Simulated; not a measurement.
# SnCoS4Cu2, a composed functional: a self-consistent calculation at fixed positions

Program: an electronic-structure code (development build), plane waves with its own PAW datasets. The cell is strained, with displaced atoms. It was generated, and needn't be a real material.

## Input

Lengths are in Å, energies in eV and positions fractional. Keys for the starting density, mixing and convergence are left out.

```yaml
crystal:
  lattice:
    - [0.012, 5.247029, -0.003555]
    - [5.253356, 0.012, 0.003824]
    - [2.628855, 2.633069, -5.270402]
  atoms:
    - { symbol: Sn, position: [0.472917, 0.469596, 0.013936] }
    - { symbol: Co, position: [0.995627, 0.006888, 0.976474] }
    - { symbol: S, position: [0.343562, 0.344373, 0.73623] }
    - { symbol: S, position: [0.597449, 0.082519, 0.281709] }
    - { symbol: S, position: [0.840866, 0.890741, 0.754419] }
    - { symbol: S, position: [0.107223, 0.615902, 0.267757] }
    - { symbol: Cu, position: [0.751618, 0.240036, 0.489238] }
    - { symbol: Cu, position: [0.279923, 0.741775, 0.458247] }
kpoints:
  mp_grid: { grid: [4, 4, 4], shift: [0.0, 0.0, 0.5] }
magnetization:
  spin_polarized: false
scf:
  occupations: { method: fermi_dirac, width: 0.0932 }
  lower_state_search: "off"
hamiltonian:
  pseudopotentials: { kind: paw }
  xc:
    exchange: { pbe: { weight: 1.0, kappa: 0.673, mu: 0.1581 } }
    correlation: { pbe: { weight: 1.0, beta: 0.0778 } }
basis:
  ecutwfc: 420
```

## Result

- Free energy: -27807.9677 eV per cell, -3475.9960 eV per atom (its zero depends on the PAW datasets)
- Energy extrapolated to zero smearing: -27807.8519 eV per cell
- Valence electrons: 93
- k-points at the start of the run: 32
- Spin: not polarised

Electrons near each atom are the smooth valence density's integral over a sphere (radii in Å: Sn 1.40, Co 1.39, S 1.32, Cu 1.40). The spheres may overlap, only waves up to 11 Å⁻¹ are summed, and the values aren't ionic charges.

| Atom | Electrons |
|---|---|
| Sn 1 | 12.52 |
| Co 2 | 16.92 |
| S 3 | 5.57 |
| S 4 | 5.70 |
| S 5 | 5.52 |
| S 6 | 5.64 |
| Cu 7 | 19.07 |
| Cu 8 | 19.20 |

Long-wave Fourier components of the smooth valence density, as its integral over the cell times exp(-iG·r), in electrons:

| h k l | d, Å | Re | Im |
|---|---|---|---|
| 0 0 1 | 5.271 | -9.18 | -4.23 |
| 0 1 0 | 4.705 | 5.92 | -2.77 |
| 1 0 1 | 4.700 | 3.89 | 1.97 |
| 0 1 1 | 4.699 | 8.57 | 2.09 |
| 1 0 0 | 4.695 | 1.06 | -1.28 |
| 1 1 1 | 3.721 | -8.28 | -0.38 |
| 1 -1 0 | 3.704 | -8.07 | 6.91 |
| 1 1 0 | 3.040 | 46.5 | 11.5 |
| 1 1 2 | 3.040 | 49.6 | 3.05 |
| 1 -1 1 | 3.033 | 49.6 | 12.5 |
| 1 -1 -1 | 3.028 | 49.3 | -19.9 |
| 0 1 -1 | 2.923 | 0.70 | -4.23 |
| 1 0 2 | 2.921 | 6.17 | 4.81 |
| 0 1 2 | 2.919 | -1.92 | 1.69 |

This state isn't known to be the ground state.
